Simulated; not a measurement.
# I6Cs2Pt, PBE: a self-consistent calculation at fixed positions

Program: an electronic-structure code (development build), plane waves with its own PAW datasets. The cell is disordered. It was generated, and needn't be a real material. It carries a charge of -1 e.

## Input

Lengths are in Å, energies in eV and positions fractional. Keys for the starting density, mixing and convergence are left out.

```yaml
crystal:
  lattice:
    - [7.244799, 1.409356, 1.290557]
    - [0.272202, 7.154746, -0.345204]
    - [0.508208, 0.6443, 7.848345]
  atoms:
    - { symbol: I, position: [0.637302, 0.439779, 0.861579] }
    - { symbol: I, position: [0.046374, 0.479221, 0.557632] }
    - { symbol: I, position: [0.456794, 0.213237, 0.429999] }
    - { symbol: I, position: [0.087254, 0.04082, 0.460177] }
    - { symbol: I, position: [0.853007, 0.101103, 0.151359] }
    - { symbol: I, position: [0.428692, 0.664868, 0.416457] }
    - { symbol: Cs, position: [0.041411, 0.562695, 0.042545] }
    - { symbol: Cs, position: [0.437892, 0.974565, 0.000479] }
    - { symbol: Pt, position: [0.733799, 0.846923, 0.527727] }
kpoints:
  mp_grid: { grid: [3, 3, 3], shift: [0.5, 0.0, 0.0] }
magnetization:
  spin_polarized: false
scf:
  occupations: { method: fermi_dirac, width: 0.0548 }
  lower_state_search: "off"
hamiltonian:
  pseudopotentials: { kind: paw }
  xc: pbe
total_charge: -1
basis:
  ecutwfc: 420
```

## Result

- Free energy: -68938.0749 eV per cell, -7659.7861 eV per atom (its zero depends on the PAW datasets)
- Energy extrapolated to zero smearing: -68938.0336 eV per cell
- Valence electrons: 139
- k-points at the start of the run: 14
- Spin: not polarised

Electrons near each atom are the smooth valence density's integral over a sphere (radii in Å: I 1.40, Cs 1.40, Pt 1.40). The spheres may overlap, only waves up to 11 Å⁻¹ are summed, and the values aren't ionic charges.

| Atom | Electrons |
|---|---|
| I 1 | 15.11 |
| I 2 | 15.05 |
| I 3 | 15.04 |
| I 4 | 15.04 |
| I 5 | 15.13 |
| I 6 | 15.04 |
| Cs 7 | 6.69 |
| Cs 8 | 6.70 |
| Pt 9 | 16.59 |

Long-wave Fourier components of the smooth valence density, as the integral over the cell of the density times exp(-iG·r), in electrons:

| h k l | d, Å | Re | Im |
|---|---|---|---|
| 0 0 1 | 7.641 | -40.0 | -12.5 |
| 1 0 0 | 7.088 | -3.00 | 12.8 |
| 0 1 0 | 6.997 | 3.21 | -5.07 |
| 1 0 1 | 5.987 | -7.99 | 13.0 |
| 1 1 0 | 5.617 | 3.82 | 1.92 |
| 0 1 -1 | 5.210 | -2.36 | 12.1 |
| 0 1 1 | 5.113 | -10.9 | -32.6 |
| 1 1 1 | 4.975 | 24.6 | -17.9 |
| 1 0 -1 | 4.655 | 6.35 | 15.7 |
| 1 -1 0 | 4.520 | 7.31 | 9.70 |
| 1 -1 1 | 4.216 | -3.24 | -13.6 |
| 1 1 -1 | 4.180 | 12.8 | 6.62 |
| 0 0 2 | 3.821 | 47.6 | 11.2 |
| 1 0 2 | 3.776 | 13.7 | -44.9 |

This state isn't known to be the ground state.
